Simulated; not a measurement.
# H4K2N2, r2SCAN: a self-consistent calculation at fixed positions

Program: an electronic-structure code (development build), plane waves with its own PAW datasets. The cell is strained, with displaced atoms. It was generated, and needn't be a real material. It carries a charge of -1 e.

## Input

Lengths are in Å, energies in eV and positions fractional. Keys for the starting density, mixing and convergence are left out.

```yaml
crystal:
  lattice:
    - [4.567733, -0.047377, 0.020173]
    - [-0.040331, 3.861128, -0.010926]
    - [-0.599132, -0.01083, 6.258018]
  atoms:
    - { symbol: H, position: [0.296027, 0.045495, 0.87775], spin: 0.125 }
    - { symbol: H, position: [0.712408, 0.541762, 0.118834], spin: 0.125 }
    - { symbol: H, position: [0.708625, 0.966133, 0.117741], spin: 0.125 }
    - { symbol: H, position: [0.294486, 0.461265, 0.884456], spin: 0.125 }
    - { symbol: K, position: [0.226535, 0.246846, 0.29379], spin: 0.125 }
    - { symbol: K, position: [0.776651, 0.756532, 0.700818], spin: 0.125 }
    - { symbol: "N", position: [0.289242, 0.249931, 0.778582], spin: 0.125 }
    - { symbol: "N", position: [0.714318, 0.755364, 0.224969], spin: 0.125 }
kpoints:
  mp_grid: { grid: [4, 5, 3], shift: [0.0, 0.5, 0.0] }
magnetization:
  spin_polarized: true
scf:
  occupations: { method: fermi_dirac, width: 0.0262 }
hamiltonian:
  pseudopotentials: { kind: paw }
  xc: r2scan
basis:
  ecutwfc: 500
total_charge: -1.0
```

## Result

- Free energy: -3915.3731 eV per cell, -489.4216 eV per atom (its zero depends on the PAW datasets)
- Energy extrapolated to zero smearing: -3915.3721 eV per cell
- Valence electrons: 33
- k-points at the start of the run: 31
- Spin: collinear, with every site's spin moment under 0.01 μB

Electrons near each atom are the smooth valence density's integral over a sphere (radii in Å: H 0.66, K 1.40, N 1.02). The spheres may overlap, only waves up to 11 Å⁻¹ are summed, and the values aren't ionic charges.

| Atom | Electrons |
|---|---|
| H 1 | 1.01 |
| H 2 | 0.92 |
| H 3 | 0.92 |
| H 4 | 0.93 |
| K 5 | 7.90 |
| K 6 | 7.90 |
| N 7 | 5.22 |
| N 8 | 5.16 |

Long-wave Fourier components of the smooth valence density, as the integral over the cell of the density times exp(-iG·r), in electrons:

| h k l | d, Å | Re | Im |
|---|---|---|---|
| 0 0 1 | 6.261 | -0.20 | -0.09 |
| 1 0 0 | 4.548 | -0.75 | 0.03 |
| 0 1 0 | 3.861 | 0.51 | -0.07 |
| 1 0 -1 | 3.850 | 0.37 | -0.24 |
| 1 0 1 | 3.530 | -2.87 | -0.25 |
| 0 1 -1 | 3.294 | 2.16 | -0.28 |
| 0 1 1 | 3.278 | -2.35 | -0.30 |
| 0 0 2 | 3.130 | -15.5 | -0.14 |
| 1 -1 0 | 2.974 | 17.3 | 0.04 |
| 1 1 0 | 2.913 | -17.0 | 0.42 |
| 1 -1 -1 | 2.746 | -4.16 | 0.03 |
| 1 1 -1 | 2.706 | 4.33 | -0.10 |
| 1 0 -2 | 2.696 | -8.75 | 0.32 |
| 1 -1 1 | 2.631 | 1.46 | 0.01 |

This state isn't known to be the ground state.
